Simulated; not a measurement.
# HgO2Rb2, LDA +U: a self-consistent calculation at fixed positions

Program: an electronic-structure code (development build), plane waves with its own PAW datasets. The cell is strained, with displaced atoms. It was generated, and needn't be a real material.

## Input

Lengths are in Å, energies in eV and positions fractional. Keys for the starting density, mixing and convergence are left out.

```yaml
crystal:
  lattice:
    - [-0.002373, 4.14261, -0.022081]
    - [4.107258, -0.002373, -0.029296]
    - [2.102834, 2.1081, -7.027601]
  atoms:
    - { symbol: Hg, position: [0.992672, 0.015133, 0.981568] }
    - { symbol: O, position: [0.112024, 0.178479, 0.715169] }
    - { symbol: O, position: [0.891891, 0.905905, 0.254054] }
    - { symbol: Rb, position: [0.320105, 0.36758, 0.320273] }
    - { symbol: Rb, position: [0.680992, 0.655135, 0.679346] }
kpoints:
  mp_grid: { grid: [5, 5, 3], shift: [0.5, 0.0, 0.0] }
magnetization:
  spin_polarized: false
scf:
  occupations: { method: fermi_dirac }
  lower_state_search: "off"
hamiltonian:
  pseudopotentials: { kind: paw }
  xc: lda
  hubbard:
    projectors: all-electron-ortho-atomic
    sites:
      - { species: Hg, l: d, u_eff: 4.58 }
      - { species: O, l: p, u_eff: 5.53 }
basis:
  ecutwfc: 420
```

## Result

- Free energy: -20970.7139 eV per cell, -4194.1428 eV per atom (its zero depends on the PAW datasets)
- Energy extrapolated to zero smearing: -20970.7139 eV per cell
- Valence electrons: 50
- k-points at the start of the run: 38
- Spin: not polarised

Electrons near each atom are the smooth valence density's integral over a sphere (radii in Å: Hg 1.40, O 0.95, Rb 1.40). The spheres may overlap, only waves up to 11 Å⁻¹ are summed, and the values aren't ionic charges.

| Atom | Electrons |
|---|---|
| Hg 1 | 19.10 |
| O 2 | 5.70 |
| O 3 | 5.65 |
| Rb 4 | 7.47 |
| Rb 5 | 7.47 |

Eigenvalues of the Hubbard occupation matrices (for one spin):

- Hg 1 5d: 0.88 1.00 1.00 1.00 1.00
- O 2 2p: 0.78 0.94 0.94
- O 3 2p: 0.77 0.94 0.94

Long-wave Fourier components of the smooth valence density, as the integral over the cell of the density times exp(-iG·r), in electrons:

| h k l | d, Å | Re | Im |
|---|---|---|---|
| 0 0 1 | 7.001 | 9.95 | 1.90 |
| 1 0 1 | 3.984 | 13.4 | 2.92 |
| 1 0 0 | 3.961 | 18.4 | 0.60 |
| 0 1 1 | 3.956 | 17.0 | -0.52 |
| 0 1 0 | 3.926 | 14.7 | -2.74 |
| 0 0 2 | 3.501 | -2.58 | 1.27 |
| 1 0 2 | 3.115 | 12.5 | 1.98 |
| 0 1 2 | 3.105 | 13.7 | 1.69 |
| 1 0 -1 | 3.082 | 14.6 | -0.18 |
| 0 1 -1 | 3.062 | 13.5 | -0.51 |
| 1 -1 0 | 2.918 | 28.4 | 4.45 |
| 1 1 1 | 2.915 | 28.8 | -1.36 |
| 1 1 2 | 2.708 | 5.94 | 2.48 |
| 1 -1 -1 | 2.696 | 7.14 | 0.01 |

This state isn't known to be the ground state.
